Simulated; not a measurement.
# Ta2S4Sn2Te10Hf2, r2SCAN: a self-consistent calculation at fixed positions

Program: an electronic-structure code (development build), plane waves with its own PAW datasets. The cell is a stack of two films. It was generated, and needn't be a real material.

## Input

Lengths are in Å, energies in eV and positions fractional. Keys for the starting density, mixing and convergence are left out.

```yaml
crystal:
  lattice:
    - [3.675076, -0.003592, 0.009873]
    - [-1.019466, 16.710499, 0.019673]
    - [0.027295, 0.013659, 10.05207]
  atoms:
    - { symbol: Ta, position: [0.795833, 0.527635, 0.211859] }
    - { symbol: Ta, position: [0.819387, 0.03141, 0.051328] }
    - { symbol: S, position: [0.355201, 0.431796, 0.140376] }
    - { symbol: S, position: [0.369824, 0.93521, 0.136669] }
    - { symbol: S, position: [0.356927, 0.613374, 0.138326] }
    - { symbol: S, position: [0.334192, 0.113336, 0.12946] }
    - { symbol: Sn, position: [0.311966, 0.282656, 0.136162] }
    - { symbol: Sn, position: [0.290059, 0.781535, 0.137972] }
    - { symbol: Te, position: [0.870151, 0.886184, 0.818138] }
    - { symbol: Te, position: [0.242325, 0.40594, 0.910684] }
    - { symbol: Te, position: [0.539722, 0.99925, 0.62059] }
    - { symbol: Te, position: [0.794969, 0.579868, 0.85482] }
    - { symbol: Te, position: [0.070838, 0.053728, 0.440187] }
    - { symbol: Te, position: [0.368439, 0.718385, 0.870583] }
    - { symbol: Hf, position: [0.399244, 0.80651, 0.606893] }
    - { symbol: Hf, position: [0.121453, 0.25983, 0.468547] }
    - { symbol: Te, position: [0.857504, 0.68709, 0.535325] }
    - { symbol: Te, position: [0.585132, 0.223305, 0.684745] }
    - { symbol: Te, position: [0.689482, 0.389319, 0.525459] }
    - { symbol: Te, position: [0.90519, 0.834336, 0.405628] }
kpoints:
  mp_grid: { grid: [5, 1, 2], shift: [0.5, 0.0, 0.0] }
magnetization:
  spin_polarized: false
scf:
  occupations: { method: fermi_dirac, width: 0.0616 }
  lower_state_search: "off"
hamiltonian:
  pseudopotentials: { kind: paw }
  xc: r2scan
basis:
  ecutwfc: 500
```

## Result

- Free energy: -137003.2181 eV per cell, -6850.1609 eV per atom (its zero depends on the PAW datasets)
- Energy extrapolated to zero smearing: -137003.1313 eV per cell
- Valence electrons: 290
- k-points at the start of the run: 6
- Spin: not polarised

Electrons near each atom are the smooth valence density's integral over a sphere (radii in Å: Ta 1.40, S 1.32, Sn 1.40, Te 1.40, Hf 1.40). The spheres may overlap, only waves up to 11 Å⁻¹ are summed, and the values aren't ionic charges.

| Atom | Electrons |
|---|---|
| Ta 1 | 11.06 |
| Ta 2 | 11.00 |
| S 3 | 5.62 |
| S 4 | 5.40 |
| S 5 | 5.45 |
| S 6 | 5.44 |
| Sn 7 | 12.11 |
| Sn 8 | 12.10 |
| Te 9 | 14.09 |
| Te 10 | 14.03 |
| Te 11 | 14.09 |
| Te 12 | 13.97 |
| Te 13 | 14.10 |
| Te 14 | 14.09 |
| Hf 15 | 24.01 |
| Hf 16 | 23.74 |
| Te 17 | 14.18 |
| Te 18 | 14.10 |
| Te 19 | 14.09 |
| Te 20 | 14.24 |

Long-wave Fourier components of the smooth valence density, as its integral over the cell times exp(-iG·r), in electrons:

| h k l | d, Å | Re | Im |
|---|---|---|---|
| 0 1 0 | 16.709 | 12.1 | 19.8 |
| 0 0 1 | 10.052 | -32.3 | 19.0 |
| 0 1 1 | 8.624 | -47.6 | 15.8 |
| 0 1 -1 | 8.603 | -5.52 | 6.49 |
| 0 2 0 | 8.355 | -36.3 | 30.9 |
| 0 2 1 | 6.434 | 31.3 | -26.0 |
| 0 2 -1 | 6.417 | 44.9 | -1.32 |
| 0 3 0 | 5.570 | 6.12 | -4.86 |
| 0 0 2 | 5.026 | 41.6 | -27.8 |
| 0 3 1 | 4.878 | -2.94 | 1.94 |
| 0 3 -1 | 4.866 | 3.76 | -4.50 |
| 0 1 2 | 4.817 | 1.02 | -36.7 |
| 0 1 -2 | 4.809 | 9.96 | 2.60 |
| 0 2 2 | 4.312 | -11.8 | 20.6 |

This state isn't known to be the ground state.
